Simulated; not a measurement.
# In4Au2Ca2, r2SCAN: a self-consistent calculation at fixed positions

Program: an electronic-structure code (development build), plane waves with its own PAW datasets. The cell is strained, with displaced atoms. It was generated, and needn't be a real material.

## Input

Lengths are in Å, energies in eV and positions fractional. Keys for the starting density, mixing and convergence are left out.

```yaml
crystal:
  lattice:
    - [4.663652, 0.021463, 0.041571]
    - [2.306551, -5.346279, 0.02409]
    - [-0.069203, 0.004672, -7.649987]
  atoms:
    - { symbol: In, position: [0.361324, 0.273444, 0.949662] }
    - { symbol: In, position: [0.631568, 0.7293, 0.443105] }
    - { symbol: In, position: [0.633952, 0.730158, 0.054982] }
    - { symbol: In, position: [0.366442, 0.266932, 0.550758] }
    - { symbol: Au, position: [0.779534, 0.436629, 0.747592] }
    - { symbol: Au, position: [0.221828, 0.572138, 0.242138] }
    - { symbol: Ca, position: [0.094521, 0.838305, 0.753719] }
    - { symbol: Ca, position: [0.933787, 0.151675, 0.249726] }
kpoints:
  mp_grid: { grid: [4, 4, 3], shift: [0.0, 0.0, 0.5] }
magnetization:
  spin_polarized: false
scf:
  occupations: { method: gaussian, width: 0.0707 }
  lower_state_search: "off"
hamiltonian:
  pseudopotentials: { kind: paw }
  xc: r2scan
basis:
  ecutwfc: 500
```

## Result

- Free energy: -52422.6248 eV per cell, -6552.8281 eV per atom (its zero depends on the PAW datasets)
- Energy extrapolated to zero smearing: -52422.6206 eV per cell
- Valence electrons: 110
- k-points at the start of the run: 26
- Spin: not polarised

Electrons near each atom are the smooth valence density's integral over a sphere (radii in Å: In 1.40, Au 1.40, Ca 1.40). The spheres may overlap, only waves up to 11 Å⁻¹ are summed, and the values aren't ionic charges.

| Atom | Electrons |
|---|---|
| In 1 | 11.51 |
| In 2 | 11.50 |
| In 3 | 11.52 |
| In 4 | 11.48 |
| Au 5 | 17.92 |
| Au 6 | 17.94 |
| Ca 7 | 8.39 |
| Ca 8 | 8.39 |

Long-wave Fourier components of the smooth valence density, as its integral over the cell times exp(-iG·r), in electrons:

| h k l | d, Å | Re | Im |
|---|---|---|---|
| 0 0 1 | 7.649 | 0.88 | -0.73 |
| 0 1 0 | 5.357 | -26.2 | 1.09 |
| 0 1 -1 | 4.391 | -13.9 | 1.30 |
| 0 1 1 | 4.385 | 12.5 | -0.03 |
| 1 0 0 | 4.290 | -8.04 | -1.41 |
| 1 1 0 | 4.261 | -5.74 | -1.23 |
| 0 0 2 | 3.825 | -12.7 | -1.38 |
| 1 0 -1 | 3.768 | 12.7 | -1.06 |
| 1 1 -1 | 3.749 | -11.8 | 1.29 |
| 1 0 1 | 3.717 | -11.7 | -1.01 |
| 1 1 1 | 3.696 | 12.1 | 0.83 |
| 0 1 -2 | 3.115 | 12.7 | -2.75 |
| 0 1 2 | 3.111 | 12.5 | -0.12 |
| 1 0 -2 | 2.878 | -28.0 | 0.27 |

This state isn't known to be the ground state.
